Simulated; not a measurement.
# SnMn3N, a composed functional: a self-consistent calculation at fixed positions

Program: an electronic-structure code (development build), plane waves with its own PAW datasets. The cell matches entry 1009050 of the Crystallography Open Database, at 0.992 times its volume per atom.

## Input

Lengths are in Å, energies in eV and positions fractional. Keys for the starting density, mixing and convergence are left out.

```yaml
crystal:
  lattice:
    - [4.04884298, 0.0, 0.0]
    - [0.0, 4.04884298, 0.0]
    - [0.0, 0.0, 4.04884298]
  atoms:
    - { symbol: Sn, position: [0.0, 0.0, 0.0] }
    - { symbol: Mn, position: [0.0, 0.5, 0.5], spin: 4.5 }
    - { symbol: Mn, position: [0.5, 0.0, 0.5], spin: 4.5 }
    - { symbol: Mn, position: [0.5, 0.5, 0.0], spin: 4.5 }
    - { symbol: "N", position: [0.5, 0.5, 0.5] }
kpoints:
  mp_grid: { grid: [3, 3, 3], shift: [0, 0, 0] }
magnetization:
  spin_polarized: true
scf:
  occupations: { method: gaussian, width: 0.021 }
hamiltonian:
  pseudopotentials: { kind: paw }
  xc:
    exchange: hjs_pbesol
    correlation: pbesol
    exx: { coeff: 0.27, omega: 0.263 }
basis:
  ecutwfc: 420
```

## Result

The hybrid ran on the mesh above. Its free energy and density were then corrected to a 5×5×5 mesh, by adding the change that a PBEsol run showed between the two meshes.

- Free energy: -17988.7528 eV per cell, -3597.7506 eV per atom (its zero depends on the PAW datasets)
- Valence electrons: 64
- Spin: collinear
- Total spin moment of the cell: about 3.9 μB

Electrons near each atom are the smooth valence density's integral over a sphere (radii in Å: Sn 1.40, Mn 1.40, N 1.02). The spheres may overlap, only waves up to 11 Å⁻¹ are summed, and the values aren't ionic charges. The spin moments are the program's own, from other spheres that don't overlap.

| Atom | Electrons | Spin moment, μB |
|---|---|---|
| Sn 1 | 12.57 | -0.06 |
| Mn 2 | 14.65 | -3.42 |
| Mn 3 | 14.62 | 3.54 |
| Mn 4 | 14.62 | 3.54 |
| N 5 | 5.10 | -0.01 |

Long-wave Fourier components of the smooth valence density, as its integral over the cell times exp(-iG·r), in electrons:

| h k l | d, Å | Re | Im |
|---|---|---|---|
| 0 0 1 | 4.049 | -5.91 | 0.00 |
| 0 1 0 | 4.049 | -5.91 | 0.00 |
| 1 0 0 | 4.049 | -5.84 | 0.00 |
| 0 1 1 | 2.863 | 1.06 | 0.00 |
| 0 1 -1 | 2.863 | 1.07 | 0.00 |
| 1 0 1 | 2.863 | 1.06 | 0.00 |
| 1 0 -1 | 2.863 | 1.07 | 0.00 |
| 1 1 0 | 2.863 | 1.06 | 0.00 |
| 1 -1 0 | 2.863 | 1.07 | 0.00 |
| 1 1 1 | 2.338 | 29.7 | 0.00 |
| 1 1 -1 | 2.338 | 29.7 | 0.00 |
| 1 -1 1 | 2.338 | 29.7 | 0.00 |
| 1 -1 -1 | 2.338 | 29.7 | 0.00 |
| 0 0 2 | 2.024 | 30.3 | 0.00 |

This state isn't known to be the ground state.
